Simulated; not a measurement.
# Ge2Mn2Y, r2SCAN: a self-consistent calculation at fixed positions

Program: an electronic-structure code (development build), plane waves with its own PAW datasets. The cell is a known structure type with other elements put in, then strained and with its atoms displaced. It was generated, and needn't be a real material.

## Input

Lengths are in Å, energies in eV and positions fractional. Keys for the starting density, mixing and convergence are left out.

```yaml
crystal:
  lattice:
    - [0.008569, 4.072326, 0.001874]
    - [4.067591, 0.008569, -0.001569]
    - [2.04017, 2.037951, -5.438365]
  atoms:
    - { symbol: Ge, position: [0.404448, 0.328212, 0.295312] }
    - { symbol: Ge, position: [0.647292, 0.624887, 0.770929] }
    - { symbol: Mn, position: [0.694781, 0.263081, 0.529113] }
    - { symbol: Mn, position: [0.209194, 0.755783, 0.550594] }
    - { symbol: "Y", position: [0.002489, 0.04079, 0.975318] }
kpoints:
  mp_grid: { grid: [5, 5, 4], shift: [0.5, 0.5, 0.0] }
magnetization:
  spin_polarized: false
scf:
  occupations: { method: fermi_dirac, width: 0.0146 }
  lower_state_search: "off"
hamiltonian:
  pseudopotentials: { kind: paw }
  xc: r2scan
basis:
  ecutwfc: 500
```

## Result

- Free energy: -20272.7955 eV per cell, -4054.5591 eV per atom (its zero depends on the PAW datasets)
- Energy extrapolated to zero smearing: -20272.7925 eV per cell
- Valence electrons: 69
- k-points at the start of the run: 51
- Spin: not polarised

Electrons near each atom are the smooth valence density's integral over a sphere (radii in Å: Ge 1.40, Mn 1.40, Y 1.40). The spheres may overlap, only waves up to 11 Å⁻¹ are summed, and the values aren't ionic charges.

| Atom | Electrons |
|---|---|
| Ge 1 | 13.39 |
| Ge 2 | 13.42 |
| Mn 3 | 14.83 |
| Mn 4 | 14.78 |
| Y 5 | 8.80 |

Long-wave Fourier components of the smooth valence density, as the integral over the cell of the density times exp(-iG·r), in electrons:

| h k l | d, Å | Re | Im |
|---|---|---|---|
| 0 0 1 | 5.439 | -19.3 | 8.31 |
| 1 0 0 | 3.815 | -10.0 | 2.13 |
| 1 0 1 | 3.813 | -3.67 | 6.10 |
| 0 1 1 | 3.811 | -10.9 | 0.67 |
| 0 1 0 | 3.809 | -7.06 | -3.58 |
| 1 1 1 | 2.884 | 3.15 | -4.66 |
| 1 -1 0 | 2.872 | 3.61 | -11.8 |
| 0 0 2 | 2.719 | 4.66 | -0.52 |
| 1 0 -1 | 2.709 | 17.7 | -0.42 |
| 0 1 2 | 2.708 | 18.9 | -4.37 |
| 1 0 2 | 2.707 | 13.4 | -6.16 |
| 0 1 -1 | 2.705 | 20.4 | 3.87 |
| 1 1 0 | 2.548 | 19.9 | 3.41 |
| 1 1 2 | 2.548 | 21.5 | -4.29 |

This state isn't known to be the ground state. Spin polarisation was switched off, and a magnetic state may lie much lower.
